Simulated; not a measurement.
# Cl6K2Mn, a composed functional +U: a self-consistent calculation at fixed positions

Program: an electronic-structure code (development build), plane waves with its own PAW datasets. The cell is strained, with displaced atoms. It was generated, and needn't be a real material.

## Input

Lengths are in Å, energies in eV and positions fractional. Keys for the starting density, mixing and convergence are left out.

```yaml
crystal:
  lattice:
    - [-0.088708, 4.699496, 4.696844]
    - [4.805161, -0.110296, 4.718431]
    - [4.765503, 4.681425, -0.070637]
  atoms:
    - { symbol: Cl, position: [0.791154, 0.243783, 0.222715] }
    - { symbol: Cl, position: [0.229107, 0.762435, 0.24976] }
    - { symbol: Cl, position: [0.22337, 0.766777, 0.760882] }
    - { symbol: Cl, position: [0.766349, 0.233715, 0.765187] }
    - { symbol: Cl, position: [0.216847, 0.214919, 0.77546] }
    - { symbol: Cl, position: [0.743246, 0.749409, 0.259286] }
    - { symbol: K, position: [0.273291, 0.219102, 0.238202] }
    - { symbol: K, position: [0.744554, 0.753135, 0.751117] }
    - { symbol: Mn, position: [0.96229, 0.010768, 0.013772] }
kpoints:
  mp_grid: { grid: [3, 3, 3], shift: [0.5, 0.5, 0.0] }
magnetization:
  spin_polarized: false
scf:
  occupations: { method: fermi_dirac }
  lower_state_search: "off"
hamiltonian:
  pseudopotentials: { kind: paw }
  xc: { exchange: { slater: 0.86, pbe: 0.14 }, correlation: lyp }
  hubbard:
    projectors: all-electron-ortho-atomic
    sites: [{ species: Mn, l: d, u_eff: 6.26 }]
basis:
  ecutwfc: 420
```

## Result

- Free energy: -13011.8119 eV per cell, -1445.7569 eV per atom (its zero depends on the PAW datasets)
- Energy extrapolated to zero smearing: -13011.6860 eV per cell
- Valence electrons: 75
- k-points at the start of the run: 14
- Spin: not polarised

Electrons near each atom are the smooth valence density's integral over a sphere (radii in Å: Cl 1.28, K 1.40, Mn 1.40). The spheres may overlap, only waves up to 11 Å⁻¹ are summed, and the values aren't ionic charges.

| Atom | Electrons |
|---|---|
| Cl 1 | 6.21 |
| Cl 2 | 6.11 |
| Cl 3 | 6.11 |
| Cl 4 | 6.23 |
| Cl 5 | 6.19 |
| Cl 6 | 6.14 |
| K 7 | 7.80 |
| K 8 | 7.79 |
| Mn 9 | 15.10 |

Eigenvalues of the Hubbard occupation matrices (for one spin):

- Mn 9 3d: 0.12 0.30 0.42 0.96 0.98

Long-wave Fourier components of the smooth valence density, as the integral over the cell of the density times exp(-iG·r), in electrons:

| h k l | d, Å | Re | Im |
|---|---|---|---|
| 0 1 0 | 5.576 | 17.7 | -0.58 |
| 1 0 0 | 5.541 | 16.1 | 3.14 |
| 0 0 1 | 5.516 | 16.1 | -1.15 |
| 1 1 1 | 5.407 | 14.3 | 1.22 |
| 0 1 1 | 4.828 | 9.98 | -4.14 |
| 1 0 1 | 4.744 | 9.64 | 2.79 |
| 1 1 0 | 4.742 | 9.69 | -1.29 |
| 1 -1 0 | 3.430 | 13.7 | 1.99 |
| 1 0 -1 | 3.401 | 13.9 | 1.89 |
| 0 1 -1 | 3.387 | 14.2 | -2.12 |
| 1 2 1 | 3.365 | 14.1 | 0.37 |
| 1 1 2 | 3.339 | 13.8 | 1.53 |
| 2 1 1 | 3.321 | 13.6 | 1.10 |
| 1 -1 -1 | 2.927 | 10.2 | 3.76 |

A later search on this cell and these settings reached a state 27 meV per atom lower, so the state above isn't the ground state. Spin polarisation was switched off, and a magnetic state may lie much lower.
